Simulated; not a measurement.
# Br8Sn4, PBE: a self-consistent calculation at fixed positions

Program: an electronic-structure code (development build), plane waves with its own PAW datasets. The cell is a known structure type with other elements put in, then strained and with its atoms displaced. It was generated, and needn't be a real material.

## Input

Lengths are in Å, energies in eV and positions fractional. Keys for the starting density, mixing and convergence are left out.

```yaml
crystal:
  lattice:
    - [8.209153, 0.002985, -0.130835]
    - [0.003526, 9.869403, -0.090266]
    - [-0.074374, -0.043432, 4.602545]
  atoms:
    - { symbol: Br, position: [0.051954, 0.858445, 0.178768] }
    - { symbol: Br, position: [0.979464, 0.139342, 0.739473] }
    - { symbol: Br, position: [0.511765, 0.670224, 0.222757] }
    - { symbol: Br, position: [0.485533, 0.322715, 0.791322] }
    - { symbol: Br, position: [0.662319, 0.083475, 0.23324] }
    - { symbol: Br, position: [0.362218, 0.908718, 0.726173] }
    - { symbol: Br, position: [0.111636, 0.41757, 0.194122] }
    - { symbol: Br, position: [0.846407, 0.584835, 0.737437] }
    - { symbol: Sn, position: [0.21627, 0.073057, 0.29736] }
    - { symbol: Sn, position: [0.728638, 0.905424, 0.750555] }
    - { symbol: Sn, position: [0.73141, 0.431138, 0.277798] }
    - { symbol: Sn, position: [0.296657, 0.570339, 0.740146] }
kpoints:
  mp_grid: { grid: [3, 2, 4], shift: [0.5, 0.0, 0.5] }
magnetization:
  spin_polarized: false
scf:
  occupations: { method: fermi_dirac }
  lower_state_search: "off"
hamiltonian:
  pseudopotentials: { kind: paw }
  xc: pbe
basis:
  ecutwfc: 420
```

## Result

- Free energy: -46370.5819 eV per cell, -3864.2152 eV per atom (its zero depends on the PAW datasets)
- Energy extrapolated to zero smearing: -46370.5819 eV per cell
- Valence electrons: 112
- k-points at the start of the run: 12
- Spin: not polarised

Electrons near each atom are the smooth valence density's integral over a sphere (radii in Å: Br 1.40, Sn 1.40). The spheres may overlap, only waves up to 11 Å⁻¹ are summed, and the values aren't ionic charges.

| Atom | Electrons |
|---|---|
| Br 1 | 6.11 |
| Br 2 | 6.04 |
| Br 3 | 6.05 |
| Br 4 | 6.02 |
| Br 5 | 6.04 |
| Br 6 | 6.07 |
| Br 7 | 6.02 |
| Br 8 | 6.07 |
| Sn 9 | 12.02 |
| Sn 10 | 11.88 |
| Sn 11 | 11.91 |
| Sn 12 | 11.88 |

Long-wave Fourier components of the smooth valence density, as its integral over the cell times exp(-iG·r), in electrons:

| h k l | d, Å | Re | Im |
|---|---|---|---|
| 0 1 0 | 9.868 | 1.02 | 1.84 |
| 1 0 0 | 8.206 | -3.41 | 0.91 |
| 1 1 0 | 6.310 | 5.08 | -5.98 |
| 1 -1 0 | 6.309 | 5.48 | 1.87 |
| 0 2 0 | 4.934 | 26.6 | 1.21 |
| 0 0 1 | 4.600 | -0.67 | 1.16 |
| 1 2 0 | 4.229 | -15.3 | -2.24 |
| 1 -2 0 | 4.228 | 19.8 | 0.72 |
| 0 1 -1 | 4.199 | 11.6 | 1.79 |
| 0 1 1 | 4.140 | -14.6 | 1.34 |
| 2 0 0 | 4.103 | -23.8 | -4.75 |
| 1 0 -1 | 4.069 | 0.88 | 6.22 |
| 1 0 1 | 3.959 | 0.14 | -4.73 |
| 2 1 0 | 3.789 | -7.83 | -10.6 |

This state isn't known to be the ground state.
